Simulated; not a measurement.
# AuKSiSc3Sb3, a composed functional: a self-consistent calculation at fixed positions

Program: an electronic-structure code (development build), plane waves with its own PAW datasets. The cell is a stack of two films. It was generated, and needn't be a real material.

## Input

Lengths are in Å, energies in eV and positions fractional. Keys for the starting density, mixing and convergence are left out.

```yaml
crystal:
  lattice:
    - [4.370264, 0.002301, -0.002439]
    - [-2.183139, 3.768431, 0.003143]
    - [-0.008421, 0.00767, 15.086527]
  atoms:
    - { symbol: Au, position: [0.883699, 0.729607, 0.07773] }
    - { symbol: K, position: [0.275274, 0.428468, 0.232119] }
    - { symbol: Si, position: [0.533237, 0.068457, 0.050012] }
    - { symbol: Sc, position: [0.479891, 0.981173, 0.474855] }
    - { symbol: Sc, position: [0.783906, 0.62252, 0.700053] }
    - { symbol: Sc, position: [0.200885, 0.289482, 0.895961] }
    - { symbol: Sb, position: [0.82008, 0.57586, 0.382429] }
    - { symbol: Sb, position: [0.157692, 0.278154, 0.588246] }
    - { symbol: Sb, position: [0.489469, 0.942367, 0.799295] }
kpoints:
  mp_grid: { grid: [5, 5, 2], shift: [0.0, 0.5, 0.5] }
magnetization:
  spin_polarized: false
scf:
  occupations: { method: gaussian, width: 0.1574 }
  lower_state_search: "off"
hamiltonian:
  pseudopotentials: { kind: paw }
  xc:
    exchange: { pbe: { weight: 1.0, kappa: 1.097, mu: 0.2192 } }
    correlation: { pbe: { weight: 1.0, beta: 0.0367 } }
basis:
  ecutwfc: 420
```

## Result

- Free energy: -41314.2013 eV per cell, -4590.4668 eV per atom (its zero depends on the PAW datasets)
- Energy extrapolated to zero smearing: -41314.1655 eV per cell
- Valence electrons: 110
- k-points at the start of the run: 25
- Spin: not polarised

Electrons near each atom are the smooth valence density's integral over a sphere (radii in Å: Au 1.40, K 1.40, Si 1.40, Sc 1.40, Sb 1.40). The spheres may overlap, only waves up to 11 Å⁻¹ are summed, and the values aren't ionic charges.

| Atom | Electrons |
|---|---|
| Au 1 | 17.87 |
| K 2 | 7.88 |
| Si 3 | 3.15 |
| Sc 4 | 9.53 |
| Sc 5 | 9.47 |
| Sc 6 | 9.36 |
| Sb 7 | 13.27 |
| Sb 8 | 13.24 |
| Sb 9 | 13.36 |

Long-wave Fourier components of the smooth valence density, as its integral over the cell times exp(-iG·r), in electrons:

| h k l | d, Å | Re | Im |
|---|---|---|---|
| 0 0 1 | 15.086 | -3.17 | 8.15 |
| 0 0 2 | 7.543 | 4.89 | -2.16 |
| 0 0 3 | 5.029 | -4.40 | -17.3 |
| 1 0 0 | 3.783 | 3.78 | 2.97 |
| 1 -1 0 | 3.779 | 10.3 | -9.66 |
| 0 0 4 | 3.772 | -10.7 | -13.2 |
| 0 1 0 | 3.770 | -6.72 | 7.42 |
| 1 0 -1 | 3.670 | -2.95 | 10.4 |
| 1 0 1 | 3.669 | 11.9 | -8.17 |
| 1 -1 -1 | 3.667 | 17.5 | 1.45 |
| 1 -1 1 | 3.665 | -3.79 | -5.78 |
| 0 1 1 | 3.658 | 11.9 | 22.2 |
| 0 1 -1 | 3.656 | -4.53 | -3.71 |
| 1 0 -2 | 3.382 | 7.87 | 14.4 |

This state isn't known to be the ground state.
